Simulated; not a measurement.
# Cl4Li2, r2SCAN: a self-consistent calculation at fixed positions

Program: an electronic-structure code (development build), plane waves with its own PAW datasets. The cell is a crystal's, with a point defect. It was generated, and needn't be a real material.

## Input

Lengths are in Å, energies in eV and positions fractional. Keys for the starting density, mixing and convergence are left out.

```yaml
crystal:
  lattice:
    - [1.741129, 3.072742, -0.022115]
    - [-1.983689, 3.212784, 0.024816]
    - [-0.147928, 0.004915, 11.674165]
  atoms:
    - { symbol: Cl, position: [0.359713, 0.381385, 0.987298] }
    - { symbol: Cl, position: [0.560649, 0.650636, 0.490147] }
    - { symbol: Li, position: [0.372081, 0.323319, 0.382909] }
    - { symbol: Cl, position: [0.689242, 0.599538, 0.847104] }
    - { symbol: Cl, position: [0.039374, 0.939402, 0.240931] }
    - { symbol: Li, position: [0.010743, 0.940809, 0.761138] }
kpoints:
  mp_grid: { grid: [6, 5, 2], shift: [0.5, 0.0, 0.5] }
magnetization:
  spin_polarized: false
scf:
  occupations: { method: fermi_dirac }
  lower_state_search: "off"
hamiltonian:
  pseudopotentials: { kind: paw }
  xc: r2scan
total_charge: -1
basis:
  ecutwfc: 500
```

## Result

- Free energy: -4748.0865 eV per cell, -791.3478 eV per atom (its zero depends on the PAW datasets)
- Energy extrapolated to zero smearing: -4748.0054 eV per cell
- Valence electrons: 35
- k-points at the start of the run: 30
- Spin: not polarised

Electrons near each atom are the smooth valence density's integral over a sphere (radii in Å: Cl 1.28, Li 1.40). The spheres may overlap, only waves up to 11 Å⁻¹ are summed, and the values aren't ionic charges.

| Atom | Electrons |
|---|---|
| Cl 1 | 6.18 |
| Cl 2 | 6.31 |
| Li 3 | 2.93 |
| Cl 4 | 6.34 |
| Cl 5 | 6.19 |
| Li 6 | 2.80 |

Long-wave Fourier components of the smooth valence density, as its integral over the cell times exp(-iG·r), in electrons:

| h k l | d, Å | Re | Im |
|---|---|---|---|
| 0 0 1 | 11.671 | 2.34 | -0.32 |
| 0 0 2 | 5.836 | 1.67 | 9.26 |
| 0 0 3 | 3.890 | -4.82 | 2.37 |
| 0 1 0 | 3.309 | -3.90 | 3.49 |
| 0 1 1 | 3.202 | -3.09 | -7.01 |
| 0 1 -1 | 3.165 | 0.62 | 0.85 |
| 1 1 0 | 3.136 | 4.73 | -0.79 |
| 1 0 0 | 3.095 | -3.03 | -0.36 |
| 1 1 -1 | 3.029 | -4.29 | 6.14 |
| 1 1 1 | 3.028 | 2.66 | 1.64 |
| 1 0 -1 | 3.008 | 5.64 | 0.62 |
| 1 0 1 | 2.976 | -2.33 | -3.03 |
| 0 0 4 | 2.918 | 7.36 | 0.02 |
| 0 1 2 | 2.906 | -8.33 | -6.25 |

This state isn't known to be the ground state.
